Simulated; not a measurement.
# NaBeH3, RPBE: a self-consistent calculation at fixed positions

Program: an electronic-structure code (development build), plane waves with its own PAW datasets. The cell matches entry 4343940 of the Crystallography Open Database, at 1.018 times its volume per atom.

## Input

Lengths are in Å, energies in eV and positions fractional. Keys for the starting density, mixing and convergence are left out.

```yaml
crystal:
  lattice:
    - [3.28570159, 0.0, 0.0]
    - [0.0, 3.28570159, 0.0]
    - [0.0, 0.0, 3.28570159]
  atoms:
    - { symbol: Na, position: [0.5, 0.5, 0.5] }
    - { symbol: Be, position: [0.0, 0.0, 0.0] }
    - { symbol: H, position: [0.0, 0.0, 0.5] }
    - { symbol: H, position: [0.5, 0.0, 0.0] }
    - { symbol: H, position: [0.0, 0.5, 0.0] }
kpoints:
  mp_grid: { grid: [6, 6, 6], shift: [0.5, 0.5, 0.5] }
magnetization:
  spin_polarized: false
scf:
  occupations: { method: gaussian, width: 0.0248 }
  lower_state_search: "off"
hamiltonian:
  pseudopotentials: { kind: paw }
  xc: rpbe
basis:
  ecutwfc: 420
```

## Result

- Free energy: -1630.7383 eV per cell, -326.1477 eV per atom (its zero depends on the PAW datasets)
- Energy extrapolated to zero smearing: -1630.7383 eV per cell
- Valence electrons: 14
- k-points at the start of the run: 10
- Spin: not polarised

Electrons near each atom are the smooth valence density's integral over a sphere (radii in Å: Na 1.40, Be 1.31, H 0.66). The spheres may overlap, only waves up to 11 Å⁻¹ are summed, and the values aren't ionic charges.

| Atom | Electrons |
|---|---|
| Na 1 | 8.45 |
| Be 2 | 2.19 |
| H 3 | 0.72 |
| H 4 | 0.72 |
| H 5 | 0.72 |

Long-wave Fourier components of the smooth valence density, as its integral over the cell times exp(-iG·r), in electrons:

| h k l | d, Å | Re | Im |
|---|---|---|---|
| 0 0 1 | 3.286 | -5.43 | 0.00 |
| 0 1 0 | 3.286 | -5.43 | 0.00 |
| 1 0 0 | 3.286 | -5.43 | 0.00 |
| 0 1 1 | 2.323 | 5.44 | 0.00 |
| 0 1 -1 | 2.323 | 5.44 | 0.00 |
| 1 0 1 | 2.323 | 5.44 | 0.00 |
| 1 0 -1 | 2.323 | 5.44 | 0.00 |
| 1 1 0 | 2.323 | 5.44 | 0.00 |
| 1 -1 0 | 2.323 | 5.44 | 0.00 |
| 1 1 1 | 1.897 | -6.50 | 0.00 |
| 1 1 -1 | 1.897 | -6.50 | 0.00 |
| 1 -1 1 | 1.897 | -6.50 | 0.00 |
| 1 -1 -1 | 1.897 | -6.50 | 0.00 |
| 0 0 2 | 1.643 | 5.47 | 0.00 |

This state isn't known to be the ground state.
